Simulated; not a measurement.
# Mg6Sb6Sr3, r2SCAN: a self-consistent calculation at fixed positions

Program: an electronic-structure code (development build), plane waves with its own PAW datasets. The cell is a slab in vacuum. It was generated, and needn't be a real material.

## Input

Lengths are in Å, energies in eV and positions fractional. Keys for the starting density, mixing and convergence are left out.

```yaml
crystal:
  lattice:
    - [4.659504, 0.0, 0.0]
    - [-2.426167, 4.020218, 0.0]
    - [0.0, 0.0, 38.2104977]
  atoms:
    - { symbol: Mg, position: [0.338633, 0.648716, 0.22245196] }
    - { symbol: Mg, position: [0.277335, 0.61574, 0.43246055] }
    - { symbol: Mg, position: [0.208204, 0.598163, 0.63110327] }
    - { symbol: Mg, position: [0.583963, 0.322776, 0.37754494] }
    - { symbol: Mg, position: [0.493224, 0.306941, 0.57937405] }
    - { symbol: Mg, position: [0.482887, 0.266755, 0.77754804] }
    - { symbol: Sb, position: [0.275477, 0.626579, 0.34428158] }
    - { symbol: Sb, position: [0.271024, 0.638971, 0.55605712] }
    - { symbol: Sb, position: [0.171433, 0.583238, 0.75953386] }
    - { symbol: Sb, position: [0.631858, 0.362616, 0.24874221] }
    - { symbol: Sb, position: [0.5975, 0.306641, 0.44966038] }
    - { symbol: Sb, position: [0.49839, 0.247039, 0.65226406] }
    - { symbol: Sr, position: [0.973236, 0.986267, 0.30183405] }
    - { symbol: Sr, position: [0.898841, 0.020384, 0.49988968] }
    - { symbol: Sr, position: [0.886784, 0.953537, 0.71467927] }
kpoints:
  mp_grid: { grid: [5, 5, 1], shift: [0.0, 0.5, 0.0] }
magnetization:
  spin_polarized: false
scf:
  occupations: { method: fermi_dirac }
  lower_state_search: "off"
hamiltonian:
  pseudopotentials: { kind: paw }
  xc: r2scan
efield:
  axis: 3
  dipole_correction: true
basis:
  ecutwfc: 500
```

## Result

- Free energy: -61228.6266 eV per cell, -4081.9084 eV per atom (its zero depends on the PAW datasets)
- Energy extrapolated to zero smearing: -61228.6122 eV per cell
- Valence electrons: 180
- k-points at the start of the run: 13
- Spin: not polarised

Electrons near each atom are the smooth valence density's integral over a sphere (radii in Å: Mg 1.40, Sb 1.40, Sr 1.40). The spheres may overlap, only waves up to 11 Å⁻¹ are summed, and the values aren't ionic charges.

| Atom | Electrons |
|---|---|
| Mg 1 | 8.80 |
| Mg 2 | 8.91 |
| Mg 3 | 8.93 |
| Mg 4 | 8.85 |
| Mg 5 | 9.02 |
| Mg 6 | 8.88 |
| Sb 7 | 13.29 |
| Sb 8 | 13.36 |
| Sb 9 | 13.35 |
| Sb 10 | 13.26 |
| Sb 11 | 13.40 |
| Sb 12 | 13.31 |
| Sr 13 | 8.07 |
| Sr 14 | 8.03 |
| Sr 15 | 8.03 |

Long-wave Fourier components of the smooth valence density, as its integral over the cell times exp(-iG·r), in electrons:

| h k l | d, Å | Re | Im |
|---|---|---|---|
| 0 0 1 | 38.211 | -87.8 | 1.60 |
| 0 0 2 | 19.105 | -30.8 | 1.31 |
| 0 0 3 | 12.737 | 14.9 | -0.80 |
| 0 0 4 | 9.553 | 21.1 | -3.24 |
| 0 0 5 | 7.642 | 17.6 | -0.75 |
| 0 0 6 | 6.368 | -28.3 | 9.83 |
| 0 0 7 | 5.459 | -17.6 | -9.61 |
| 0 0 8 | 4.776 | 9.60 | 2.36 |
| 0 0 9 | 4.246 | 46.9 | -0.39 |
| 1 -1 0 | 4.073 | -20.5 | -6.40 |
| 1 -1 1 | 4.050 | 13.8 | 0.37 |
| 1 -1 -1 | 4.050 | 7.46 | 2.85 |
| 0 1 0 | 4.020 | -41.3 | -12.6 |
| 0 1 1 | 3.998 | 23.9 | 13.2 |

This state isn't known to be the ground state.
